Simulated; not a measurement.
# Cl8Na6Mn, a composed functional: a self-consistent calculation at fixed positions

Program: an electronic-structure code (development build), plane waves with its own PAW datasets. The cell is strained, with displaced atoms. It was generated, and needn't be a real material.

## Input

Lengths are in Å, energies in eV and positions fractional. Keys for the starting density, mixing and convergence are left out.

```yaml
crystal:
  lattice:
    - [0.070337, 5.833592, 5.72734]
    - [5.794836, -0.01833, 5.816007]
    - [5.62782, 5.755243, 0.148686]
  atoms:
    - { symbol: Cl, position: [0.25635, 0.25805, 0.248137] }
    - { symbol: Cl, position: [0.749384, 0.749983, 0.749514] }
    - { symbol: Na, position: [0.497851, 0.001825, 0.002401] }
    - { symbol: Na, position: [0.499807, 0.002689, 0.500249] }
    - { symbol: Na, position: [0.998013, 0.505271, 0.503547] }
    - { symbol: Na, position: [0.004017, 0.496806, 0.001852] }
    - { symbol: Na, position: [0.491696, 0.503854, 0.995418] }
    - { symbol: Na, position: [0.989873, 0.005188, 0.501722] }
    - { symbol: Cl, position: [0.77222, 0.231036, 0.223794] }
    - { symbol: Cl, position: [0.220061, 0.774213, 0.233656] }
    - { symbol: Cl, position: [0.23112, 0.7703, 0.771499] }
    - { symbol: Cl, position: [0.775528, 0.222859, 0.77478] }
    - { symbol: Cl, position: [0.223414, 0.234153, 0.770553] }
    - { symbol: Cl, position: [0.770034, 0.769333, 0.231293] }
    - { symbol: Mn, position: [0.998834, 0.008751, 0.996607] }
kpoints:
  mp_grid: { grid: [3, 3, 3], shift: [0.0, 0.0, 0.5] }
magnetization:
  spin_polarized: false
scf:
  occupations: { method: fermi_dirac }
  lower_state_search: "off"
hamiltonian:
  pseudopotentials: { kind: paw }
  xc:
    exchange: { pbe: { weight: 1.0, kappa: 1.042, mu: 0.2253 } }
    correlation: pbe
basis:
  ecutwfc: 420
```

## Result

- Free energy: -21515.6196 eV per cell, -1434.3746 eV per atom (its zero depends on the PAW datasets)
- Energy extrapolated to zero smearing: -21515.4828 eV per cell
- Valence electrons: 125
- k-points at the start of the run: 14
- Spin: not polarised

Electrons near each atom are the smooth valence density's integral over a sphere (radii in Å: Cl 1.28, Na 1.40, Mn 1.40). The spheres may overlap, only waves up to 11 Å⁻¹ are summed, and the values aren't ionic charges.

| Atom | Electrons |
|---|---|
| Cl 1 | 6.25 |
| Cl 2 | 6.25 |
| Na 3 | 8.20 |
| Na 4 | 8.21 |
| Na 5 | 8.22 |
| Na 6 | 8.21 |
| Na 7 | 8.22 |
| Na 8 | 8.21 |
| Cl 9 | 6.22 |
| Cl 10 | 6.22 |
| Cl 11 | 6.22 |
| Cl 12 | 6.23 |
| Cl 13 | 6.22 |
| Cl 14 | 6.21 |
| Mn 15 | 13.90 |

Long-wave Fourier components of the smooth valence density, as its integral over the cell times exp(-iG·r), in electrons:

| h k l | d, Å | Re | Im |
|---|---|---|---|
| 0 1 0 | 6.717 | 18.2 | -0.89 |
| 1 1 1 | 6.688 | 19.4 | -0.31 |
| 1 0 0 | 6.575 | 18.8 | 0.02 |
| 0 0 1 | 6.457 | 18.5 | 0.54 |
| 1 0 1 | 5.803 | -2.18 | -0.39 |
| 1 1 0 | 5.693 | -2.37 | 0.66 |
| 0 1 1 | 5.672 | -2.33 | -1.02 |
| 1 2 1 | 4.105 | -2.08 | -1.07 |
| 1 -1 0 | 4.091 | -1.88 | 2.11 |
| 2 1 1 | 4.086 | -1.77 | -2.43 |
| 0 1 -1 | 4.042 | -2.05 | -1.34 |
| 1 1 2 | 4.022 | -1.93 | 1.52 |
| 1 0 -1 | 3.937 | -1.99 | -1.30 |
| 1 -1 1 | 3.506 | 8.97 | 1.80 |

This state isn't known to be the ground state.
